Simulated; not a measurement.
# Cl2NaMn, B3LYP: a self-consistent calculation at fixed positions

Program: an electronic-structure code (development build), plane waves with its own PAW datasets. The cell is a known structure type with other elements put in, then strained and with its atoms displaced. It was generated, and needn't be a real material.

## Input

Lengths are in Å, energies in eV and positions fractional. Keys for the starting density, mixing and convergence are left out.

```yaml
crystal:
  lattice:
    - [0.004601, 3.443825, -0.004613]
    - [3.381447, -1.717384, 0.003779]
    - [-0.685344, 1.729568, -6.394564]
  atoms:
    - { symbol: Cl, position: [0.281427, 0.74009, 0.18345] }
    - { symbol: Cl, position: [0.693126, 0.202506, 0.797523] }
    - { symbol: Na, position: [0.548208, 0.473579, 0.487212] }
    - { symbol: Mn, position: [0.988127, 0.009217, 0.98993], spin: 4.5 }
kpoints:
  mp_grid: { grid: [4, 3, 2], shift: [0, 0, 0] }
magnetization:
  spin_polarized: true
scf:
  occupations: { method: fermi_dirac }
hamiltonian:
  pseudopotentials: { kind: paw }
  xc: b3lyp
basis:
  ecutwfc: 420
```

## Result

The hybrid ran on the mesh above. Its free energy and density were then corrected to a 6×5×3 mesh, by adding the change that a BLYP run showed between the two meshes.

- Free energy: -7567.2836 eV per cell, -1891.8209 eV per atom (its zero depends on the PAW datasets)
- Valence electrons: 38
- k-points at the start of the run: 14
- Spin: collinear
- Total spin moment of the cell: about 4.0 μB

Electrons near each atom are the smooth valence density's integral over a sphere (radii in Å: Cl 1.28, Na 1.40, Mn 1.40). The spheres may overlap, only waves up to 11 Å⁻¹ are summed, and the values aren't ionic charges. The spin moments are the program's own, from other spheres that don't overlap.

| Atom | Electrons | Spin moment, μB |
|---|---|---|
| Cl 1 | 6.41 | 0.06 |
| Cl 2 | 6.45 | 0.06 |
| Na 3 | 8.25 | 0.01 |
| Mn 4 | 14.60 | 3.50 |

Long-wave Fourier components of the smooth valence density, as its integral over the cell times exp(-iG·r), in electrons:

| h k l | d, Å | Re | Im |
|---|---|---|---|
| 0 0 1 | 6.392 | 9.73 | 0.47 |
| 0 1 0 | 3.364 | 5.33 | -1.63 |
| 0 0 2 | 3.196 | 11.6 | 1.76 |
| 0 1 -1 | 3.118 | 10.8 | -1.54 |
| 1 0 0 | 3.017 | 2.26 | 2.64 |
| 1 -1 1 | 3.013 | 2.83 | 4.66 |
| 1 0 1 | 2.953 | 9.92 | -1.00 |
| 1 -1 0 | 2.944 | 9.41 | -0.92 |
| 0 1 1 | 2.853 | 22.8 | 3.17 |
| 1 -1 2 | 2.549 | 19.6 | 0.64 |
| 1 0 -1 | 2.547 | 19.5 | -2.12 |
| 0 1 -2 | 2.452 | -0.73 | -1.95 |
| 1 0 2 | 2.437 | 0.91 | 2.28 |
| 1 -1 -1 | 2.428 | 1.56 | 4.18 |

This state isn't known to be the ground state.
